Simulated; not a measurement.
# FeNaO2, a composed functional: a self-consistent calculation at fixed positions

Program: an electronic-structure code (development build), plane waves with its own PAW datasets. The cell is a crystal's, with a point defect. It was generated, and needn't be a real material.

## Input

Lengths are in Å, energies in eV and positions fractional. Keys for the starting density, mixing and convergence are left out.

```yaml
crystal:
  lattice:
    - [1.439714, 2.482444, -0.019329]
    - [-1.489856, 2.511394, -0.056886]
    - [0.08512, -1.744755, 5.586606]
  atoms:
    - { symbol: Fe, position: [0.496475, 0.481109, 0.460444], spin: 4.0 }
    - { symbol: Na, position: [0.959191, 0.014715, 0.981668] }
    - { symbol: O, position: [0.249947, 0.186783, 0.738731] }
    - { symbol: O, position: [0.789561, 0.741789, 0.299533] }
kpoints:
  mp_grid: { grid: [7, 7, 3], shift: [0, 0, 0] }
magnetization:
  spin_polarized: true
scf:
  occupations: { method: fermi_dirac }
hamiltonian:
  pseudopotentials: { kind: paw }
  xc: { exchange: pbe, correlation: pbe, exx: { coeff: 0.157 } }
basis:
  ecutwfc: 420
```

## Result

- Free energy: -7101.0032 eV per cell, -1775.2508 eV per atom (its zero depends on the PAW datasets)
- Energy extrapolated to zero smearing: -7101.0031 eV per cell
- Valence electrons: 37
- k-points at the start of the run: 74
- Spin: collinear
- Total spin moment of the cell: about 5.0 μB

Electrons near each atom are the smooth valence density's integral over a sphere (radii in Å: Fe 1.40, Na 1.40, O 0.95). The spheres may overlap, only waves up to 11 Å⁻¹ are summed, and the values aren't ionic charges. The spin moments are the program's own, from other spheres that don't overlap.

| Atom | Electrons | Spin moment, μB |
|---|---|---|
| Fe 1 | 15.96 | 3.74 |
| Na 2 | 8.79 | 0.01 |
| O 3 | 5.63 | 0.45 |
| O 4 | 5.85 | 0.34 |

Long-wave Fourier components of the smooth valence density, as its integral over the cell times exp(-iG·r), in electrons:

| h k l | d, Å | Re | Im |
|---|---|---|---|
| 0 0 1 | 5.558 | -7.78 | -2.15 |
| 0 0 2 | 2.779 | 7.89 | 8.50 |
| 0 1 0 | 2.505 | -2.50 | -1.42 |
| 1 0 0 | 2.479 | -3.04 | 1.25 |
| 1 1 -1 | 2.479 | -4.57 | 1.15 |
| 0 1 -1 | 2.462 | 8.47 | -5.17 |
| 1 0 -1 | 2.395 | 7.88 | -1.30 |
| 1 1 0 | 2.372 | 8.34 | 1.62 |
| 1 1 -2 | 2.170 | 20.4 | -1.25 |
| 1 0 1 | 2.153 | 20.0 | 2.87 |
| 0 1 1 | 2.139 | 20.1 | 3.95 |
| 0 1 -2 | 2.061 | -1.63 | 2.01 |
| 1 0 -2 | 1.997 | -0.58 | 4.10 |
| 1 1 1 | 1.971 | 0.20 | -1.70 |

This state isn't known to be the ground state.
